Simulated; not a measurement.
# K2Eu2O4, PBE +U: a self-consistent calculation at fixed positions

Program: an electronic-structure code (development build), plane waves with its own PAW datasets. The cell is a known structure type with other elements put in, at an estimated volume. It was generated, and needn't be a real material.

## Input

Lengths are in Å, energies in eV and positions fractional. Keys for the starting density, mixing and convergence are left out.

```yaml
crystal:
  lattice:
    - [1.8470417, 3.19917529, 0.0]
    - [-1.84704272, 1.06639583, 6.32793359]
    - [3.69408442, -2.13277946, 6.32793359]
  atoms:
    - { symbol: K, position: [0.0, 0.0, 0.5] }
    - { symbol: K, position: [0.5, 0.5, 0.0] }
    - { symbol: Eu, position: [0.0, 0.0, 0.0] }
    - { symbol: Eu, position: [0.5, 0.5, 0.5] }
    - { symbol: O, position: [0.0, 0.524, 0.262] }
    - { symbol: O, position: [0.5, 0.024, 0.762] }
    - { symbol: O, position: [0.0, 0.476, 0.738] }
    - { symbol: O, position: [0.5, 0.976, 0.238] }
kpoints:
  mp_grid: { grid: [5, 4, 3], shift: [0.5, 0.0, 0.5] }
magnetization:
  spin_polarized: true
scf:
  occupations: { method: fermi_dirac }
hamiltonian:
  pseudopotentials: { kind: paw }
  xc: pbe
  hubbard:
    projectors: atomic
    sites:
      - { species: Eu, l: f, u_eff: 3.54 }
      - { species: O, l: p, u_eff: 2.38 }
basis:
  ecutwfc: 420
```

## Result

- Free energy: -22882.8703 eV per cell, -2860.3588 eV per atom (its zero depends on the PAW datasets)
- Energy extrapolated to zero smearing: -22882.8572 eV per cell
- Valence electrons: 76
- k-points at the start of the run: 21
- Spin: collinear
- Total spin moment of the cell: about 12.0 μB

Electrons near each atom are the smooth valence density's integral over a sphere (radii in Å: K 1.40, Eu 1.40, O 0.95). The spheres may overlap, only waves up to 11 Å⁻¹ are summed, and the values aren't ionic charges. The spin moments are the program's own, from other spheres that don't overlap.

| Atom | Electrons | Spin moment, μB |
|---|---|---|
| K 1 | 7.89 | 0.00 |
| K 2 | 7.89 | 0.00 |
| Eu 3 | 14.54 | 6.07 |
| Eu 4 | 14.54 | 6.07 |
| O 5 | 5.59 | -0.12 |
| O 6 | 5.59 | -0.12 |
| O 7 | 5.59 | -0.12 |
| O 8 | 5.59 | -0.12 |

Long-wave Fourier components of the smooth valence density, as the integral over the cell of the density times exp(-iG·r), in electrons:

| h k l | d, Å | Re | Im |
|---|---|---|---|
| 0 1 1 | 6.328 | 18.7 | 0.00 |
| 0 2 2 | 3.164 | 13.5 | 0.00 |
| 1 0 1 | 3.155 | 7.82 | 0.00 |
| 1 0 -1 | 3.155 | 7.82 | 0.00 |
| 0 1 -1 | 3.155 | 7.82 | 0.00 |
| 1 1 0 | 3.032 | 11.2 | 0.00 |
| 1 -1 0 | 3.032 | 11.2 | 0.00 |
| 0 0 2 | 3.032 | 11.2 | 0.00 |
| 1 1 2 | 2.653 | 42.0 | 0.00 |
| 1 -1 -2 | 2.653 | 42.0 | 0.00 |
| 0 2 0 | 2.653 | 42.0 | 0.00 |
| 1 2 1 | 2.446 | 1.77 | 0.00 |
| 1 -2 -1 | 2.446 | 1.77 | 0.00 |
| 0 1 3 | 2.446 | 1.77 | 0.00 |

This state isn't known to be the ground state.
